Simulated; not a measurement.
# Ge6Ba6, revPBE: a self-consistent calculation at fixed positions

Program: an electronic-structure code (development build), plane waves with its own PAW datasets. The cell is a known structure type with other elements put in, at an estimated volume. It was generated, and needn't be a real material.

## Input

Lengths are in Å, energies in eV and positions fractional. Keys for the starting density, mixing and convergence are left out.

```yaml
crystal:
  lattice:
    - [4.192079, 7.260889, 0.0]
    - [-4.192079, 7.260889, 0.0]
    - [0.0, 0.0, 6.289161]
  atoms:
    - { symbol: Ge, position: [0.3333, 0.3334, 0.191] }
    - { symbol: Ge, position: [0.3334, 0.3333, 0.809] }
    - { symbol: Ge, position: [0.6667, 0.6666, 0.191] }
    - { symbol: Ge, position: [0.6667, 0.6667, 0.809] }
    - { symbol: Ge, position: [0.0, 0.0, 0.309] }
    - { symbol: Ge, position: [0.0, 0.0, 0.691] }
    - { symbol: Ba, position: [0.3, 0.7, 0.0] }
    - { symbol: Ba, position: [0.7, 0.0, 0.0] }
    - { symbol: Ba, position: [0.0, 0.3, 0.0] }
    - { symbol: Ba, position: [0.636, 0.364, 0.5] }
    - { symbol: Ba, position: [0.364, 0.0, 0.5] }
    - { symbol: Ba, position: [0.0, 0.636, 0.5] }
kpoints:
  mp_grid: { grid: [3, 3, 3], shift: [0.0, 0.0, 0.5] }
magnetization:
  spin_polarized: false
scf:
  occupations: { method: fermi_dirac, width: 0.0653 }
  lower_state_search: "off"
hamiltonian:
  pseudopotentials: { kind: paw }
  xc: revpbe
basis:
  ecutwfc: 420
```

## Result

- Free energy: -61536.1763 eV per cell, -5128.0147 eV per atom (its zero depends on the PAW datasets)
- Energy extrapolated to zero smearing: -61536.0830 eV per cell
- Valence electrons: 144
- k-points at the start of the run: 10
- Spin: not polarised

Electrons near each atom are the smooth valence density's integral over a sphere (radii in Å: Ge 1.40, Ba 1.40). The spheres may overlap, only waves up to 11 Å⁻¹ are summed, and the values aren't ionic charges.

| Atom | Electrons |
|---|---|
| Ge 1 | 13.03 |
| Ge 2 | 13.03 |
| Ge 3 | 13.03 |
| Ge 4 | 13.03 |
| Ge 5 | 13.03 |
| Ge 6 | 13.03 |
| Ba 7 | 7.50 |
| Ba 8 | 7.50 |
| Ba 9 | 7.50 |
| Ba 10 | 7.43 |
| Ba 11 | 7.43 |
| Ba 12 | 7.43 |

Long-wave Fourier components of the smooth valence density, as its integral over the cell times exp(-iG·r), in electrons:

| h k l | d, Å | Re | Im |
|---|---|---|---|
| 0 1 0 | 7.261 | 0.55 | 0.00 |
| 1 0 0 | 7.261 | 0.56 | 0.00 |
| 1 1 0 | 7.261 | 0.56 | 0.00 |
| 0 0 1 | 6.289 | 9.39 | 0.00 |
| 0 1 1 | 4.754 | -13.0 | 0.01 |
| 0 1 -1 | 4.754 | -13.0 | -0.01 |
| 1 0 1 | 4.754 | -13.0 | 0.00 |
| 1 0 -1 | 4.754 | -13.0 | 0.01 |
| 1 1 1 | 4.754 | -13.0 | 0.00 |
| 1 1 -1 | 4.754 | -13.0 | 0.01 |
| 1 2 0 | 4.192 | 52.9 | -0.08 |
| 1 -1 0 | 4.192 | 52.9 | -0.08 |
| 2 1 0 | 4.192 | 52.9 | 0.06 |
| 0 2 0 | 3.630 | 0.52 | 0.00 |

This state isn't known to be the ground state.
